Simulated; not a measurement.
# FeMg7F24K8, r2SCAN: a self-consistent calculation at fixed positions

Program: an electronic-structure code (development build), plane waves with its own PAW datasets. The cell is a crystal's, with a point defect. It was generated, and needn't be a real material.

## Input

Lengths are in Å, energies in eV and positions fractional. Keys for the starting density, mixing and convergence are left out.

```yaml
crystal:
  lattice:
    - [8.06573568, 0.0, 0.0]
    - [0.0, 8.06573568, 0.0]
    - [0.0, 0.0, 8.06573568]
  atoms:
    - { symbol: Fe, position: [0.0, 0.0, 0.0], spin: 5.0 }
    - { symbol: Mg, position: [0.0, 0.0, 0.5] }
    - { symbol: Mg, position: [0.0, 0.5, 0.0] }
    - { symbol: Mg, position: [0.0, 0.5, 0.5] }
    - { symbol: Mg, position: [0.5, 0.0, 0.0] }
    - { symbol: Mg, position: [0.5, 0.0, 0.5] }
    - { symbol: Mg, position: [0.5, 0.5, 0.0] }
    - { symbol: Mg, position: [0.5, 0.5, 0.5] }
    - { symbol: F, position: [0.262340558, 0.0, 0.0] }
    - { symbol: F, position: [0.25, 0.0, 0.5] }
    - { symbol: F, position: [0.25, 0.5, 0.0] }
    - { symbol: F, position: [0.25, 0.5, 0.5] }
    - { symbol: F, position: [0.737659442, 0.0, 0.0] }
    - { symbol: F, position: [0.75, 0.0, 0.5] }
    - { symbol: F, position: [0.75, 0.5, 0.0] }
    - { symbol: F, position: [0.75, 0.5, 0.5] }
    - { symbol: F, position: [0.0, 0.262340558, 0.0] }
    - { symbol: F, position: [0.0, 0.25, 0.5] }
    - { symbol: F, position: [0.0, 0.737659442, 0.0] }
    - { symbol: F, position: [0.0, 0.75, 0.5] }
    - { symbol: F, position: [0.5, 0.25, 0.0] }
    - { symbol: F, position: [0.5, 0.25, 0.5] }
    - { symbol: F, position: [0.5, 0.75, 0.0] }
    - { symbol: F, position: [0.5, 0.75, 0.5] }
    - { symbol: F, position: [0.0, 0.0, 0.262340558] }
    - { symbol: F, position: [0.0, 0.0, 0.737659442] }
    - { symbol: F, position: [0.0, 0.5, 0.25] }
    - { symbol: F, position: [0.0, 0.5, 0.75] }
    - { symbol: F, position: [0.5, 0.0, 0.25] }
    - { symbol: F, position: [0.5, 0.0, 0.75] }
    - { symbol: F, position: [0.5, 0.5, 0.25] }
    - { symbol: F, position: [0.5, 0.5, 0.75] }
    - { symbol: K, position: [0.25, 0.25, 0.25] }
    - { symbol: K, position: [0.25, 0.25, 0.75] }
    - { symbol: K, position: [0.25, 0.75, 0.25] }
    - { symbol: K, position: [0.25, 0.75, 0.75] }
    - { symbol: K, position: [0.75, 0.25, 0.25] }
    - { symbol: K, position: [0.75, 0.25, 0.75] }
    - { symbol: K, position: [0.75, 0.75, 0.25] }
    - { symbol: K, position: [0.75, 0.75, 0.75] }
kpoints:
  mp_grid: { grid: [3, 3, 3], shift: [0.0, 0.0, 0.0] }
magnetization:
  spin_polarized: true
scf:
  occupations: { method: gaussian, width: 0.0114 }
hamiltonian:
  pseudopotentials: { kind: paw }
  xc: r2scan
basis:
  ecutwfc: 500
total_charge: 1
```

## Result

- Free energy: -49818.0771 eV per cell, -1245.4519 eV per atom (its zero depends on the PAW datasets)
- Energy extrapolated to zero smearing: -49818.0771 eV per cell
- Valence electrons: 325
- k-points at the start of the run: 4
- Spin: collinear

Electrons near each atom are the smooth valence density's integral over a sphere (radii in Å: Fe 1.40, Mg 1.40, F 0.96, K 1.40). The spheres may overlap, only waves up to 11 Å⁻¹ are summed, and the values aren't ionic charges. The spin moments are the program's own, from other spheres that don't overlap.

| Atom | Electrons | Spin moment, μB |
|---|---|---|
| Fe 1 | 14.79 | 4.13 |
| Mg 2 | 9.93 | 0.00 |
| Mg 3 | 9.93 | 0.00 |
| Mg 4 | 9.68 | 0.00 |
| Mg 5 | 9.93 | 0.00 |
| Mg 6 | 9.68 | 0.00 |
| Mg 7 | 9.68 | 0.00 |
| Mg 8 | 9.68 | 0.00 |
| F 9 | 6.74 | 0.10 |
| F 10 | 6.77 | 0.00 |
| F 11 | 6.77 | 0.00 |
| F 12 | 6.77 | 0.00 |
| F 13 | 6.74 | 0.10 |
| F 14 | 6.77 | 0.00 |
| F 15 | 6.77 | 0.00 |
| F 16 | 6.77 | 0.00 |
| F 17 | 6.74 | 0.10 |
| F 18 | 6.77 | 0.00 |
| F 19 | 6.74 | 0.10 |
| F 20 | 6.77 | 0.00 |
| F 21 | 6.77 | 0.00 |
| F 22 | 6.77 | 0.00 |
| F 23 | 6.77 | 0.00 |
| F 24 | 6.77 | 0.00 |
| F 25 | 6.74 | 0.10 |
| F 26 | 6.74 | 0.10 |
| F 27 | 6.77 | 0.00 |
| F 28 | 6.77 | 0.00 |
| F 29 | 6.77 | 0.00 |
| F 30 | 6.77 | 0.00 |
| F 31 | 6.77 | 0.00 |
| F 32 | 6.77 | 0.00 |
| K 33 | 7.82 | 0.00 |
| K 34 | 7.82 | 0.00 |
| K 35 | 7.82 | 0.00 |
| K 36 | 7.82 | 0.00 |
| K 37 | 7.82 | 0.00 |
| K 38 | 7.82 | 0.00 |
| K 39 | 7.82 | 0.00 |
| K 40 | 7.82 | 0.00 |

Long-wave Fourier components of the smooth valence density, as its integral over the cell times exp(-iG·r), in electrons:

| h k l | d, Å | Re | Im |
|---|---|---|---|
| 0 0 1 | 8.066 | 4.18 | 0.00 |
| 0 1 0 | 8.066 | 4.18 | 0.00 |
| 1 0 0 | 8.066 | 4.18 | 0.00 |
| 0 1 1 | 5.703 | 2.99 | 0.00 |
| 0 1 -1 | 5.703 | 2.99 | 0.00 |
| 1 0 1 | 5.703 | 2.99 | 0.00 |
| 1 0 -1 | 5.703 | 2.99 | 0.00 |
| 1 1 0 | 5.703 | 2.99 | 0.00 |
| 1 -1 0 | 5.703 | 2.99 | 0.00 |
| 1 1 1 | 4.657 | 1.92 | 0.00 |
| 1 1 -1 | 4.657 | 1.92 | 0.00 |
| 1 -1 1 | 4.657 | 1.92 | 0.00 |
| 1 -1 -1 | 4.657 | 1.92 | 0.00 |
| 0 0 2 | 4.033 | 67.4 | 0.00 |

This state isn't known to be the ground state.
